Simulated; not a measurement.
# Ag2I2, PBE0: a self-consistent calculation at fixed positions

Program: an electronic-structure code (development build), plane waves with its own PAW datasets. The cell is a known structure type with other elements put in, at an estimated volume. It was generated, and needn't be a real material.

## Input

Lengths are in Å, energies in eV and positions fractional. Keys for the starting density, mixing and convergence are left out.

```yaml
crystal:
  lattice:
    - [4.310388, 0.0, 0.0]
    - [2.155194, -6.093021, 0.0]
    - [0.0, 0.0, -4.942327]
  atoms:
    - { symbol: Ag, position: [0.392, 0.216, 0.75] }
    - { symbol: Ag, position: [0.608, 0.784, 0.25] }
    - { symbol: I, position: [0.133, 0.734, 0.75] }
    - { symbol: I, position: [0.867, 0.266, 0.25] }
kpoints:
  mp_grid: { grid: [3, 2, 2], shift: [0, 0, 0] }
magnetization:
  spin_polarized: false
scf:
  occupations: { method: fermi_dirac }
hamiltonian:
  pseudopotentials: { kind: paw }
  xc: pbe0
basis:
  ecutwfc: 420
```

## Result

The hybrid ran on the mesh above. Its free energy and density were then corrected to a 5×3×4 mesh, by adding the change that a PBE run showed between the two meshes.

- Free energy: -30220.3435 eV per cell, -7555.0859 eV per atom (its zero depends on the PAW datasets)
- Valence electrons: 72
- k-points at the start of the run: 8
- Spin: not polarised

Electrons near each atom are the smooth valence density's integral over a sphere (radii in Å: Ag 1.40, I 1.40). The spheres may overlap, only waves up to 11 Å⁻¹ are summed, and the values aren't ionic charges.

| Atom | Electrons |
|---|---|
| Ag 1 | 17.74 |
| Ag 2 | 17.74 |
| I 3 | 15.05 |
| I 4 | 15.05 |

Long-wave Fourier components of the smooth valence density, as its integral over the cell times exp(-iG·r), in electrons:

| h k l | d, Å | Re | Im |
|---|---|---|---|
| 0 1 0 | 6.093 | 4.19 | 0.00 |
| 1 0 0 | 4.064 | -6.46 | 0.00 |
| 1 1 0 | 4.064 | -6.45 | 0.00 |
| 0 1 1 | 3.838 | 4.37 | 0.00 |
| 0 1 -1 | 3.838 | -4.37 | 0.00 |
| 1 0 1 | 3.139 | 32.0 | 0.00 |
| 1 0 -1 | 3.139 | -32.0 | 0.00 |
| 1 1 1 | 3.139 | -32.0 | 0.00 |
| 1 1 -1 | 3.139 | 32.0 | 0.00 |
| 0 2 0 | 3.046 | -43.4 | 0.00 |
| 1 2 0 | 2.956 | -4.76 | 0.00 |
| 1 -1 0 | 2.956 | -4.76 | 0.00 |
| 0 2 1 | 2.593 | 12.8 | 0.00 |
| 0 2 -1 | 2.593 | -12.8 | 0.00 |

This state isn't known to be the ground state.
